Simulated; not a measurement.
# Co2La2In2, a composed functional: a self-consistent calculation at fixed positions

Program: an electronic-structure code (development build), plane waves with its own PAW datasets. The cell is a known structure type with other elements put in, at an estimated volume. It was generated, and needn't be a real material.

## Input

Lengths are in Å, energies in eV and positions fractional. Keys for the starting density, mixing and convergence are left out.

```yaml
crystal:
  lattice:
    - [4.334454, 0.0, 0.0]
    - [0.0, 4.334454, 0.0]
    - [0.0, 0.0, 7.263363]
  atoms:
    - { symbol: Co, position: [0.0, 0.0, 0.0] }
    - { symbol: Co, position: [0.5, 0.5, 0.0] }
    - { symbol: La, position: [0.0, 0.5, 0.33] }
    - { symbol: La, position: [0.5, 0.0, 0.67] }
    - { symbol: In, position: [0.0, 0.5, 0.83] }
    - { symbol: In, position: [0.5, 0.0, 0.17] }
kpoints:
  mp_grid: { grid: [4, 4, 3], shift: [0.0, 0.0, 0.5] }
magnetization:
  spin_polarized: false
scf:
  occupations: { method: cold, width: 0.1084 }
  lower_state_search: "off"
hamiltonian:
  pseudopotentials: { kind: paw }
  xc: { exchange: r2scan, correlation: pbe }
basis:
  ecutwfc: 500
```

## Result

- Free energy: -34013.0386 eV per cell, -5668.8398 eV per atom (its zero depends on the PAW datasets)
- Energy extrapolated to zero smearing: -34013.0440 eV per cell
- Valence electrons: 82
- k-points at the start of the run: 12
- Spin: not polarised

Electrons near each atom are the smooth valence density's integral over a sphere (radii in Å: Co 1.39, La 1.40, In 1.40). The spheres may overlap, only waves up to 11 Å⁻¹ are summed, and the values aren't ionic charges.

| Atom | Electrons |
|---|---|
| Co 1 | 16.77 |
| Co 2 | 16.77 |
| La 3 | 8.21 |
| La 4 | 8.21 |
| In 5 | 11.88 |
| In 6 | 11.88 |

Long-wave Fourier components of the smooth valence density, as its integral over the cell times exp(-iG·r), in electrons:

| h k l | d, Å | Re | Im |
|---|---|---|---|
| 0 0 1 | 7.263 | 34.9 | 0.00 |
| 0 1 1 | 3.722 | 0.00 | -6.23 |
| 0 1 -1 | 3.722 | 0.00 | 6.23 |
| 1 0 1 | 3.722 | 0.00 | 6.23 |
| 1 0 -1 | 3.722 | 0.00 | -6.23 |
| 0 0 2 | 3.632 | 12.2 | 0.00 |
| 1 1 0 | 3.065 | 1.94 | 0.00 |
| 1 -1 0 | 3.065 | 1.94 | 0.00 |
| 1 1 1 | 2.824 | 21.0 | 0.00 |
| 1 1 -1 | 2.824 | 21.0 | 0.00 |
| 1 -1 1 | 2.824 | 21.0 | 0.00 |
| 1 -1 -1 | 2.824 | 21.0 | 0.00 |
| 0 1 2 | 2.784 | 0.00 | -17.6 |
| 0 1 -2 | 2.784 | 0.00 | 17.6 |

This state isn't known to be the ground state.
